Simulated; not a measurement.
# Sc3NiBr4, a composed functional: a self-consistent calculation at fixed positions

Program: an electronic-structure code (development build), plane waves with its own PAW datasets. The cell is a known structure type with other elements put in, then strained and with its atoms displaced. It was generated, and needn't be a real material.

## Input

Lengths are in Å, energies in eV and positions fractional. Keys for the starting density, mixing and convergence are left out.

```yaml
crystal:
  lattice:
    - [-0.006233, 5.477308, 0.147046]
    - [4.107561, -0.004825, -0.113866]
    - [2.252311, 2.534651, -7.234467]
  atoms:
    - { symbol: Sc, position: [0.990468, 0.489911, 0.993935] }
    - { symbol: Sc, position: [0.679834, 0.684285, 0.626339] }
    - { symbol: Sc, position: [0.310591, 0.326347, 0.385246] }
    - { symbol: Ni, position: [0.486526, 0.982969, 0.011111] }
    - { symbol: Br, position: [0.034511, 0.868289, 0.241524] }
    - { symbol: Br, position: [0.707669, 0.897293, 0.239014] }
    - { symbol: Br, position: [0.959921, 0.131744, 0.752111] }
    - { symbol: Br, position: [0.291516, 0.121758, 0.753323] }
kpoints:
  mp_grid: { grid: [2, 3, 2], shift: [0, 0, 0] }
magnetization:
  spin_polarized: false
scf:
  occupations: { method: fermi_dirac }
hamiltonian:
  pseudopotentials: { kind: paw }
  xc:
    exchange: pbe
    correlation: pbe
    exx: [{ coeff: 0.301, omega: 0.711 }, { coeff: 0.099 }]
basis:
  ecutwfc: 420
```

## Result

The hybrid ran on the mesh above. Its free energy and density were then corrected to a 4×5×3 mesh, by adding the change that a PBE run showed between the two meshes.

- Free energy: -23369.2076 eV per cell, -2921.1510 eV per atom (its zero depends on the PAW datasets)
- Valence electrons: 79
- k-points at the start of the run: 8
- Spin: not polarised

Electrons near each atom are the smooth valence density's integral over a sphere (radii in Å: Sc 1.40, Ni 1.38, Br 1.40). The spheres may overlap, only waves up to 11 Å⁻¹ are summed, and the values aren't ionic charges.

| Atom | Electrons |
|---|---|
| Sc 1 | 9.55 |
| Sc 2 | 9.38 |
| Sc 3 | 9.40 |
| Ni 4 | 17.57 |
| Br 5 | 7.13 |
| Br 6 | 7.16 |
| Br 7 | 7.09 |
| Br 8 | 7.11 |

Long-wave Fourier components of the smooth valence density, as its integral over the cell times exp(-iG·r), in electrons:

| h k l | d, Å | Re | Im |
|---|---|---|---|
| 0 0 1 | 7.235 | 13.6 | -0.29 |
| 1 0 0 | 5.212 | -7.37 | -0.89 |
| 1 0 1 | 5.028 | -6.08 | 0.84 |
| 0 1 1 | 4.006 | 14.7 | 0.03 |
| 0 1 0 | 3.891 | 12.5 | 0.99 |
| 1 0 -1 | 3.720 | 0.65 | -1.08 |
| 0 0 2 | 3.617 | 8.36 | -2.22 |
| 1 0 2 | 3.524 | 0.28 | 0.95 |
| 1 -1 0 | 3.282 | -1.91 | 1.43 |
| 1 1 1 | 3.282 | -0.50 | -3.37 |
| 0 1 2 | 3.214 | 10.9 | -2.75 |
| 1 -1 -1 | 3.080 | -29.6 | -1.55 |
| 0 1 -1 | 3.043 | 11.5 | 2.70 |
| 1 1 2 | 3.002 | -29.0 | -1.51 |

This state isn't known to be the ground state.
